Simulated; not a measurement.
# Ge2S2Na2, a composed functional: a self-consistent calculation at fixed positions

Program: an electronic-structure code (development build), plane waves with its own PAW datasets. The cell is a known structure type with other elements put in, at an estimated volume. It was generated, and needn't be a real material.

## Input

Lengths are in Å, energies in eV and positions fractional. Keys for the starting density, mixing and convergence are left out.

```yaml
crystal:
  lattice:
    - [1.949832, 3.377207, 0.0]
    - [-1.949832, 3.377207, 0.0]
    - [0.0, 0.0, 11.428009]
  atoms:
    - { symbol: Ge, position: [0.0, 0.0, 0.35787] }
    - { symbol: Ge, position: [0.0, 0.0, 0.85787] }
    - { symbol: S, position: [0.33333, 0.33334, 0.4737] }
    - { symbol: S, position: [0.66667, 0.66666, 0.9737] }
    - { symbol: Na, position: [0.66667, 0.66666, 0.6437] }
    - { symbol: Na, position: [0.33333, 0.33334, 0.1437] }
kpoints:
  mp_grid: { grid: [5, 5, 2], shift: [0.0, 0.0, 0.5] }
magnetization:
  spin_polarized: false
scf:
  occupations: { method: cold, width: 0.0831 }
  lower_state_search: "off"
hamiltonian:
  pseudopotentials: { kind: paw }
  xc: { exchange: { b88: 0.47, slater: 0.53 }, correlation: pbesol }
basis:
  ecutwfc: 420
```

## Result

- Free energy: -13196.4251 eV per cell, -2199.4042 eV per atom (its zero depends on the PAW datasets)
- Energy extrapolated to zero smearing: -13196.4214 eV per cell
- Valence electrons: 58
- k-points at the start of the run: 5
- Spin: not polarised

Electrons near each atom are the smooth valence density's integral over a sphere (radii in Å: Ge 1.40, S 1.32, Na 1.40). The spheres may overlap, only waves up to 11 Å⁻¹ are summed, and the values aren't ionic charges.

| Atom | Electrons |
|---|---|
| Ge 1 | 12.55 |
| Ge 2 | 12.55 |
| S 3 | 5.19 |
| S 4 | 5.19 |
| Na 5 | 8.20 |
| Na 6 | 8.20 |

Long-wave Fourier components of the smooth valence density, as its integral over the cell times exp(-iG·r), in electrons:

| h k l | d, Å | Re | Im |
|---|---|---|---|
| 0 0 2 | 5.714 | 0.12 | 11.6 |
| 0 1 0 | 3.377 | 10.4 | 0.00 |
| 1 1 0 | 3.377 | 10.4 | 0.00 |
| 1 0 0 | 3.377 | 10.4 | 0.00 |
| 0 1 1 | 3.239 | -10.1 | -2.30 |
| 0 1 -1 | 3.239 | 10.1 | -2.30 |
| 1 1 1 | 3.239 | 10.1 | 2.30 |
| 1 1 -1 | 3.239 | -10.1 | 2.30 |
| 1 0 1 | 3.239 | -10.1 | -2.30 |
| 1 0 -1 | 3.239 | 10.1 | -2.30 |
| 0 1 2 | 2.907 | -4.89 | 24.0 |
| 0 1 -2 | 2.907 | -4.89 | -24.0 |
| 1 1 2 | 2.907 | -4.89 | 24.0 |
| 1 1 -2 | 2.907 | -4.89 | -24.0 |

This state isn't known to be the ground state.
